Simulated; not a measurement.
# Zn2Te2N4H8, r2SCAN: a self-consistent calculation at fixed positions

Program: an electronic-structure code (development build), plane waves with its own PAW datasets. The cell is a slab in vacuum. It was generated, and needn't be a real material.

## Input

Lengths are in Å, energies in eV and positions fractional. Keys for the starting density, mixing and convergence are left out.

```yaml
crystal:
  lattice:
    - [6.706842, 0.0, 0.0]
    - [0.009534, 7.248757, 0.0]
    - [0.0, 0.0, 14.904291]
  atoms:
    - { symbol: Zn, position: [0.959675, 0.542501, 0.019948] }
    - { symbol: Zn, position: [0.454561, 0.395416, 0.146851] }
    - { symbol: Te, position: [0.324152, 0.617714, 0.030677] }
    - { symbol: Te, position: [0.826398, 0.318831, 0.144734] }
    - { symbol: "N", position: [0.834276, 0.808784, 0.040264] }
    - { symbol: "N", position: [0.328836, 0.125156, 0.128518] }
    - { symbol: H, position: [0.695836, 0.797294, 0.034727] }
    - { symbol: H, position: [0.175233, 0.139374, 0.141486] }
    - { symbol: H, position: [0.86726, 0.840795, 0.103627] }
    - { symbol: H, position: [0.359558, 0.097858, 0.065921] }
    - { symbol: "N", position: [0.892651, 0.835877, 0.254707] }
    - { symbol: "N", position: [0.394168, 0.001603, 0.189746] }
    - { symbol: H, position: [0.025753, 0.842771, 0.252597] }
    - { symbol: H, position: [0.531082, 0.019235, 0.195663] }
    - { symbol: H, position: [0.879615, 0.063065, 0.019565] }
    - { symbol: H, position: [0.372034, 0.894741, 0.151614] }
kpoints:
  mp_grid: { grid: [3, 3, 1], shift: [0.0, 0.0, 0.0] }
magnetization:
  spin_polarized: false
scf:
  occupations: { method: fermi_dirac }
  lower_state_search: "off"
hamiltonian:
  pseudopotentials: { kind: paw }
  xc: r2scan
basis:
  ecutwfc: 500
```

## Result

- Free energy: -22300.2084 eV per cell, -1393.7630 eV per atom (its zero depends on the PAW datasets)
- Energy extrapolated to zero smearing: -22300.0663 eV per cell
- Valence electrons: 84
- k-points at the start of the run: 5
- Spin: not polarised

Electrons near each atom are the smooth valence density's integral over a sphere (radii in Å: Zn 1.40, Te 1.40, N 1.02, H 0.66). The spheres may overlap, only waves up to 11 Å⁻¹ are summed, and the values aren't ionic charges.

| Atom | Electrons |
|---|---|
| Zn 1 | 11.17 |
| Zn 2 | 11.21 |
| Te 3 | 14.19 |
| Te 4 | 14.09 |
| N 5 | 5.24 |
| N 6 | 5.72 |
| H 7 | 1.13 |
| H 8 | 0.90 |
| H 9 | 0.99 |
| H 10 | 1.05 |
| N 11 | 4.70 |
| N 12 | 5.81 |
| H 13 | 1.24 |
| H 14 | 1.15 |
| H 15 | 0.41 |
| H 16 | 1.08 |

Long-wave Fourier components of the smooth valence density, as its integral over the cell times exp(-iG·r), in electrons:

| h k l | d, Å | Re | Im |
|---|---|---|---|
| 0 0 1 | 14.904 | 58.5 | -45.2 |
| 0 0 2 | 7.452 | 13.9 | -47.1 |
| 0 1 0 | 7.249 | -19.0 | -0.64 |
| 1 0 0 | 6.707 | 0.62 | -0.33 |
| 0 1 1 | 6.519 | -30.4 | 4.95 |
| 0 1 -1 | 6.519 | -11.5 | 0.28 |
| 1 0 1 | 6.116 | 4.15 | 0.32 |
| 1 0 -1 | 6.116 | -1.89 | -7.06 |
| 0 1 2 | 5.196 | -34.0 | 25.1 |
| 0 1 -2 | 5.196 | -4.71 | 5.01 |
| 1 0 2 | 4.985 | 6.70 | 1.06 |
| 1 0 -2 | 4.985 | 6.51 | -13.7 |
| 0 0 3 | 4.968 | -5.20 | -21.2 |
| 1 1 0 | 4.926 | 3.16 | 6.98 |

This state isn't known to be the ground state.
